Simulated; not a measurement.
# Li3TbCa2, a composed functional: a self-consistent calculation at fixed positions

Program: an electronic-structure code (development build), plane waves with its own PAW datasets. The cell is a known structure type with other elements put in, at an estimated volume. It was generated, and needn't be a real material.

## Input

Lengths are in Å, energies in eV and positions fractional. Keys for the starting density, mixing and convergence are left out.

```yaml
crystal:
  lattice:
    - [4.543505, 0.0, 0.0]
    - [-2.271753, 3.934795, 0.0]
    - [0.0, 0.0, 7.193137]
  atoms:
    - { symbol: Li, position: [0.3333, 0.6667, 0.647] }
    - { symbol: Li, position: [0.6667, 0.3333, 0.353] }
    - { symbol: Li, position: [0.0, 0.0, 0.5] }
    - { symbol: Tb, position: [0.0, 0.0, 0.0] }
    - { symbol: Ca, position: [0.3333, 0.6667, 0.24492] }
    - { symbol: Ca, position: [0.6667, 0.3333, 0.75508] }
kpoints:
  mp_grid: { grid: [5, 5, 3], shift: [0.0, 0.0, 0.5] }
magnetization:
  spin_polarized: false
scf:
  occupations: { method: fermi_dirac, width: 0.0472 }
  lower_state_search: "off"
hamiltonian:
  pseudopotentials: { kind: paw }
  xc: { exchange: rpw86, correlation: lda }
basis:
  ecutwfc: 420
```

## Result

- Free energy: -14415.9918 eV per cell, -2402.6653 eV per atom (its zero depends on the PAW datasets)
- Energy extrapolated to zero smearing: -14415.9388 eV per cell
- Valence electrons: 48
- k-points at the start of the run: 24
- Spin: not polarised

Electrons near each atom are the smooth valence density's integral over a sphere (radii in Å: Li 1.40, Tb 1.40, Ca 1.40). The spheres may overlap, only waves up to 11 Å⁻¹ are summed, and the values aren't ionic charges.

| Atom | Electrons |
|---|---|
| Li 1 | 2.79 |
| Li 2 | 2.79 |
| Li 3 | 2.77 |
| Tb 4 | 16.95 |
| Ca 5 | 8.62 |
| Ca 6 | 8.62 |

Long-wave Fourier components of the smooth valence density, as its integral over the cell times exp(-iG·r), in electrons:

| h k l | d, Å | Re | Im |
|---|---|---|---|
| 0 0 1 | 7.193 | 11.7 | 0.00 |
| 0 1 0 | 3.935 | 7.03 | 0.00 |
| 1 0 0 | 3.935 | 7.03 | 0.00 |
| 1 -1 0 | 3.935 | 7.02 | 0.00 |
| 0 0 2 | 3.597 | 1.34 | 0.00 |
| 0 1 1 | 3.452 | 19.6 | 0.00 |
| 0 1 -1 | 3.452 | 3.78 | 0.00 |
| 1 0 1 | 3.452 | 3.78 | 0.00 |
| 1 0 -1 | 3.452 | 19.6 | 0.00 |
| 1 -1 1 | 3.452 | 19.6 | 0.00 |
| 1 -1 -1 | 3.452 | 3.78 | 0.00 |
| 0 1 2 | 2.655 | 21.0 | 0.00 |
| 0 1 -2 | 2.655 | 14.4 | 0.00 |
| 1 0 2 | 2.655 | 14.4 | 0.00 |

This state isn't known to be the ground state.
